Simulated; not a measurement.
# ZnSb, LDA: a self-consistent calculation at fixed positions

Program: an electronic-structure code (development build), plane waves with its own PAW datasets. The cell is a known structure type with other elements put in, at an estimated volume. It was generated, and needn't be a real material.

## Input

Lengths are in Å, energies in eV and positions fractional. Keys for the starting density, mixing and convergence are left out.

```yaml
crystal:
  lattice:
    - [3.575953, 0.0, 0.0]
    - [0.0, 3.575953, 0.0]
    - [0.0, 0.0, 3.575953]
  atoms:
    - { symbol: Zn, position: [0.5, 0.5, 0.5] }
    - { symbol: Sb, position: [0.0, 0.0, 0.0] }
kpoints:
  mp_grid: { grid: [5, 5, 5], shift: [0.5, 0.5, 0.5] }
magnetization:
  spin_polarized: false
scf:
  occupations: { method: cold, width: 0.0362 }
  lower_state_search: "off"
hamiltonian:
  pseudopotentials: { kind: paw }
  xc: lda
basis:
  ecutwfc: 420
```

## Result

- Free energy: -9581.3686 eV per cell, -4790.6843 eV per atom (its zero depends on the PAW datasets)
- Energy extrapolated to zero smearing: -9581.3683 eV per cell
- Valence electrons: 27
- k-points at the start of the run: 10
- Spin: not polarised

Electrons near each atom are the smooth valence density's integral over a sphere (radii in Å: Zn 1.40, Sb 1.40). The spheres may overlap, only waves up to 11 Å⁻¹ are summed, and the values aren't ionic charges.

| Atom | Electrons |
|---|---|
| Zn 1 | 11.05 |
| Sb 2 | 13.01 |

Long-wave Fourier components of the smooth valence density, as its integral over the cell times exp(-iG·r), in electrons:

| h k l | d, Å | Re | Im |
|---|---|---|---|
| 0 0 1 | 3.576 | 0.87 | 0.00 |
| 0 1 0 | 3.576 | 0.87 | 0.00 |
| 1 0 0 | 3.576 | 0.87 | 0.00 |
| 0 1 1 | 2.529 | 15.1 | 0.00 |
| 0 1 -1 | 2.529 | 15.1 | 0.00 |
| 1 0 1 | 2.529 | 15.1 | 0.00 |
| 1 0 -1 | 2.529 | 15.1 | 0.00 |
| 1 1 0 | 2.529 | 15.1 | 0.00 |
| 1 -1 0 | 2.529 | 15.1 | 0.00 |
| 1 1 1 | 2.065 | -0.47 | 0.00 |
| 1 1 -1 | 2.065 | -0.47 | 0.00 |
| 1 -1 1 | 2.065 | -0.47 | 0.00 |
| 1 -1 -1 | 2.065 | -0.47 | 0.00 |
| 0 0 2 | 1.788 | 10.9 | 0.00 |

This state isn't known to be the ground state.
